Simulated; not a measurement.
# O6Rb2Na4B2, PBE: a self-consistent calculation at fixed positions

Program: an electronic-structure code (development build), plane waves with its own PAW datasets. The cell is strained, with displaced atoms. It was generated, and needn't be a real material.

## Input

Lengths are in Å, energies in eV and positions fractional. Keys for the starting density, mixing and convergence are left out.

```yaml
crystal:
  lattice:
    - [6.012775, -0.052258, -0.00701]
    - [-0.048398, 5.556776, 0.10704]
    - [-0.006343, 0.104571, 5.505337]
  atoms:
    - { symbol: O, position: [0.254003, 0.935925, 0.662665] }
    - { symbol: O, position: [0.252823, 0.540788, 0.657454] }
    - { symbol: O, position: [0.752626, 0.031805, 0.353592] }
    - { symbol: O, position: [0.765904, 0.452455, 0.346337] }
    - { symbol: Rb, position: [0.735259, 0.737708, 0.898549] }
    - { symbol: Rb, position: [0.255476, 0.248084, 0.121274] }
    - { symbol: O, position: [0.255334, 0.747104, 0.048377] }
    - { symbol: O, position: [0.778251, 0.261396, 0.952995] }
    - { symbol: Na, position: [0.477232, 0.740174, 0.380304] }
    - { symbol: Na, position: [0.032708, 0.72904, 0.372634] }
    - { symbol: Na, position: [0.994212, 0.263061, 0.640247] }
    - { symbol: Na, position: [0.52737, 0.268486, 0.659309] }
    - { symbol: B, position: [0.234646, 0.741252, 0.787938] }
    - { symbol: B, position: [0.756695, 0.264435, 0.186151] }
kpoints:
  mp_grid: { grid: [3, 3, 3], shift: [0.0, 0.5, 0.0] }
magnetization:
  spin_polarized: false
scf:
  occupations: { method: fermi_dirac }
  lower_state_search: "off"
hamiltonian:
  pseudopotentials: { kind: paw }
  xc: pbe
total_charge: -1
basis:
  ecutwfc: 420
```

## Result

- Free energy: -16197.6443 eV per cell, -1156.9746 eV per atom (its zero depends on the PAW datasets)
- Energy extrapolated to zero smearing: -16197.6197 eV per cell
- Valence electrons: 97
- k-points at the start of the run: 14
- Spin: not polarised

Electrons near each atom are the smooth valence density's integral over a sphere (radii in Å: O 0.95, Rb 1.40, Na 1.40, B 1.15). The spheres may overlap, only waves up to 11 Å⁻¹ are summed, and the values aren't ionic charges.

| Atom | Electrons |
|---|---|
| O 1 | 5.98 |
| O 2 | 5.93 |
| O 3 | 5.72 |
| O 4 | 5.86 |
| Rb 5 | 7.56 |
| Rb 6 | 7.56 |
| O 7 | 5.82 |
| O 8 | 5.96 |
| Na 9 | 8.61 |
| Na 10 | 8.65 |
| Na 11 | 8.64 |
| Na 12 | 8.55 |
| B 13 | 5.86 |
| B 14 | 5.18 |

Long-wave Fourier components of the smooth valence density, as its integral over the cell times exp(-iG·r), in electrons:

| h k l | d, Å | Re | Im |
|---|---|---|---|
| 1 0 0 | 6.012 | 0.69 | -1.26 |
| 0 1 0 | 5.553 | -4.48 | 0.95 |
| 0 0 1 | 5.502 | -10.9 | 1.44 |
| 1 -1 0 | 4.115 | -13.5 | 1.54 |
| 1 0 -1 | 4.063 | -7.86 | 2.06 |
| 1 0 1 | 4.055 | 6.90 | -0.02 |
| 1 1 0 | 4.045 | 12.0 | -2.12 |
| 0 1 1 | 3.985 | 10.9 | -2.53 |
| 0 1 -1 | 3.836 | -9.09 | -1.29 |
| 1 -1 -1 | 3.343 | 2.91 | -1.36 |
| 1 1 1 | 3.301 | -1.79 | 0.33 |
| 1 -1 1 | 3.250 | 3.23 | -1.00 |
| 1 1 -1 | 3.218 | -2.48 | -2.74 |
| 2 0 0 | 3.006 | -12.3 | 0.19 |

This state isn't known to be the ground state.
